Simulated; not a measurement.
# Rh4La2, a composed functional: a self-consistent calculation at fixed positions

Program: an electronic-structure code (development build), plane waves with its own PAW datasets. The cell matches entry 1523500 of the Crystallography Open Database, at 0.988 times its volume per atom.

## Input

Lengths are in Å, energies in eV and positions fractional. Keys for the starting density, mixing and convergence are left out.

```yaml
crystal:
  lattice:
    - [0.0, 3.80790034, 3.80790034]
    - [3.80790034, 0.0, 3.80790034]
    - [3.80790034, 3.80790034, 0.0]
  atoms:
    - { symbol: Rh, position: [0.625, 0.625, 0.625] }
    - { symbol: Rh, position: [0.125, 0.625, 0.625] }
    - { symbol: Rh, position: [0.625, 0.625, 0.125] }
    - { symbol: Rh, position: [0.625, 0.125, 0.625] }
    - { symbol: La, position: [0.0, 0.0, 0.0] }
    - { symbol: La, position: [0.25, 0.25, 0.25] }
kpoints:
  mp_grid: { grid: [4, 4, 4], shift: [0.0, 0.0, 0.0] }
magnetization:
  spin_polarized: false
scf:
  occupations: { method: fermi_dirac }
  lower_state_search: "off"
hamiltonian:
  pseudopotentials: { kind: paw }
  xc: { exchange: r2scan, correlation: pbe }
basis:
  ecutwfc: 500
```

## Result

- Free energy: -38191.1452 eV per cell, -6365.1909 eV per atom (its zero depends on the PAW datasets)
- Energy extrapolated to zero smearing: -38191.0817 eV per cell
- Valence electrons: 90
- k-points at the start of the run: 8
- Spin: not polarised

Electrons near each atom are the smooth valence density's integral over a sphere (radii in Å: Rh 1.40, La 1.40). The spheres may overlap, only waves up to 11 Å⁻¹ are summed, and the values aren't ionic charges.

| Atom | Electrons |
|---|---|
| Rh 1 | 16.42 |
| Rh 2 | 16.42 |
| Rh 3 | 16.42 |
| Rh 4 | 16.42 |
| La 5 | 8.38 |
| La 6 | 8.38 |

Long-wave Fourier components of the smooth valence density, as its integral over the cell times exp(-iG·r), in electrons:

| h k l | d, Å | Re | Im |
|---|---|---|---|
| 0 0 1 | 4.397 | -12.7 | 12.7 |
| 0 1 0 | 4.397 | -12.7 | 12.7 |
| 1 0 0 | 4.397 | -12.7 | 12.7 |
| 1 1 1 | 4.397 | -12.7 | -12.7 |
| 0 1 -1 | 2.693 | 6.33 | 0.00 |
| 1 0 -1 | 2.693 | 6.33 | 0.00 |
| 1 1 2 | 2.693 | 6.33 | 0.00 |
| 1 2 1 | 2.693 | 6.33 | 0.00 |
| 1 -1 0 | 2.693 | 6.33 | 0.00 |
| 2 1 1 | 2.693 | 6.33 | 0.00 |
| 0 1 2 | 2.296 | 13.7 | 13.7 |
| 0 2 1 | 2.296 | 13.7 | 13.7 |
| 1 0 2 | 2.296 | 13.7 | 13.7 |
| 1 1 -1 | 2.296 | 13.7 | -13.7 |

This state isn't known to be the ground state.
